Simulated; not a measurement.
# MoKCs2F6, r2SCAN: a self-consistent calculation at fixed positions

Program: an electronic-structure code (development build), plane waves with its own PAW datasets. The cell is a known structure type with other elements put in, then strained and with its atoms displaced. It was generated, and needn't be a real material.

## Input

Lengths are in Å, energies in eV and positions fractional. Keys for the starting density, mixing and convergence are left out.

```yaml
crystal:
  lattice:
    - [0.038447, 4.51904, 4.623332]
    - [4.627113, -0.069018, 4.730798]
    - [4.675569, 4.674961, -0.117474]
  atoms:
    - { symbol: Mo, position: [0.009971, 0.999009, 0.018559] }
    - { symbol: K, position: [0.5107, 0.478027, 0.502456] }
    - { symbol: Cs, position: [0.218788, 0.264732, 0.286234] }
    - { symbol: Cs, position: [0.77217, 0.74704, 0.716825] }
    - { symbol: F, position: [0.759835, 0.23145, 0.217422] }
    - { symbol: F, position: [0.229379, 0.778716, 0.21243] }
    - { symbol: F, position: [0.246269, 0.750028, 0.76916] }
    - { symbol: F, position: [0.7903, 0.226386, 0.750637] }
    - { symbol: F, position: [0.219031, 0.249504, 0.783106] }
    - { symbol: F, position: [0.762723, 0.814783, 0.222573] }
kpoints:
  mp_grid: { grid: [4, 4, 3], shift: [0.5, 0.5, 0.5] }
magnetization:
  spin_polarized: false
scf:
  occupations: { method: fermi_dirac }
  lower_state_search: "off"
hamiltonian:
  pseudopotentials: { kind: paw }
  xc: r2scan
basis:
  ecutwfc: 500
```

## Result

- Free energy: -22749.6912 eV per cell, -2274.9691 eV per atom (its zero depends on the PAW datasets)
- Energy extrapolated to zero smearing: -22749.4945 eV per cell
- Valence electrons: 83
- k-points at the start of the run: 24
- Spin: not polarised

Electrons near each atom are the smooth valence density's integral over a sphere (radii in Å: Mo 1.40, K 1.40, Cs 1.40, F 0.96). The spheres may overlap, only waves up to 11 Å⁻¹ are summed, and the values aren't ionic charges.

| Atom | Electrons |
|---|---|
| Mo 1 | 12.63 |
| K 2 | 7.91 |
| Cs 3 | 6.68 |
| Cs 4 | 6.68 |
| F 5 | 6.75 |
| F 6 | 6.77 |
| F 7 | 6.69 |
| F 8 | 6.71 |
| F 9 | 6.71 |
| F 10 | 6.73 |

Long-wave Fourier components of the smooth valence density, as its integral over the cell times exp(-iG·r), in electrons:

| h k l | d, Å | Re | Im |
|---|---|---|---|
| 0 0 1 | 5.510 | 7.44 | -0.75 |
| 0 1 0 | 5.434 | 8.90 | -1.47 |
| 1 1 1 | 5.331 | 11.3 | -2.24 |
| 1 0 0 | 5.271 | 10.8 | -0.23 |
| 1 1 0 | 4.732 | 20.1 | 1.25 |
| 0 1 1 | 4.631 | 19.4 | -2.63 |
| 1 0 1 | 4.627 | 19.6 | -2.47 |
| 0 1 -1 | 3.390 | 11.2 | 5.35 |
| 1 0 -1 | 3.312 | 9.47 | -1.79 |
| 1 2 1 | 3.307 | 10.8 | 1.87 |
| 1 1 2 | 3.304 | 9.65 | -7.49 |
| 1 -1 0 | 3.243 | 9.15 | 3.12 |
| 2 1 1 | 3.232 | 9.78 | 0.21 |
| 1 1 -1 | 2.887 | 1.29 | 0.52 |

This state isn't known to be the ground state.
